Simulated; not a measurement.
# Na3OTl, PBE with spin-orbit coupling: a self-consistent calculation at fixed positions

Program: an electronic-structure code (development build), plane waves with its own PAW datasets. The cell is a known structure type with other elements put in, at an estimated volume. It was generated, and needn't be a real material.

## Input

Lengths are in Å, energies in eV and positions fractional. Keys for the starting density, mixing and convergence are left out.

```yaml
crystal:
  lattice:
    - [4.50536, 0.0, 0.0]
    - [0.0, 4.50536, 0.0]
    - [0.0, 0.0, 4.50536]
  atoms:
    - { symbol: Na, position: [0.5, 0.0, 0.5] }
    - { symbol: Na, position: [0.0, 0.5, 0.5] }
    - { symbol: Na, position: [0.5, 0.5, 0.0] }
    - { symbol: O, position: [0.5, 0.5, 0.5] }
    - { symbol: Tl, position: [0.0, 0.0, 0.0] }
kpoints:
  mp_grid: { grid: [4, 4, 4], shift: [0.5, 0.5, 0.5] }
magnetization:
  noncollinear: true
  spin_orbit: true
scf:
  occupations: { method: fermi_dirac }
hamiltonian:
  pseudopotentials: { kind: paw_fr }
  xc: pbe
basis:
  ecutwfc: 420
```

## Result

- Free energy: -16507.2550 eV per cell, -3301.4510 eV per atom (its zero depends on the PAW datasets)
- Energy extrapolated to zero smearing: -16507.2239 eV per cell
- Valence electrons: 46
- k-points at the start of the run: 4
- Spin: spinor wavefunctions, with every site's spin moment under 0.01 μB

Electrons near each atom are the smooth valence density's integral over a sphere (radii in Å: Na 1.40, O 0.95, Tl 1.40). The spheres may overlap, only waves up to 11 Å⁻¹ are summed, and the values aren't ionic charges.

| Atom | Electrons |
|---|---|
| Na 1 | 8.51 |
| Na 2 | 8.51 |
| Na 3 | 8.51 |
| O 4 | 5.58 |
| Tl 5 | 11.35 |

Long-wave Fourier components of the smooth valence density, as its integral over the cell times exp(-iG·r), in electrons:

| h k l | d, Å | Re | Im |
|---|---|---|---|
| 0 0 1 | 4.505 | -3.60 | 0.00 |
| 0 1 0 | 4.505 | -3.60 | 0.00 |
| 1 0 0 | 4.505 | -3.60 | 0.00 |
| 0 1 1 | 3.186 | 5.32 | 0.00 |
| 0 1 -1 | 3.186 | 5.32 | 0.00 |
| 1 0 1 | 3.186 | 5.32 | 0.00 |
| 1 0 -1 | 3.186 | 5.32 | 0.00 |
| 1 1 0 | 3.186 | 5.32 | 0.00 |
| 1 -1 0 | 3.186 | 5.32 | 0.00 |
| 1 1 1 | 2.601 | 20.5 | 0.00 |
| 1 1 -1 | 2.601 | 20.5 | 0.00 |
| 1 -1 1 | 2.601 | 20.5 | 0.00 |
| 1 -1 -1 | 2.601 | 20.5 | 0.00 |
| 0 0 2 | 2.253 | 25.5 | 0.00 |

This state isn't known to be the ground state.
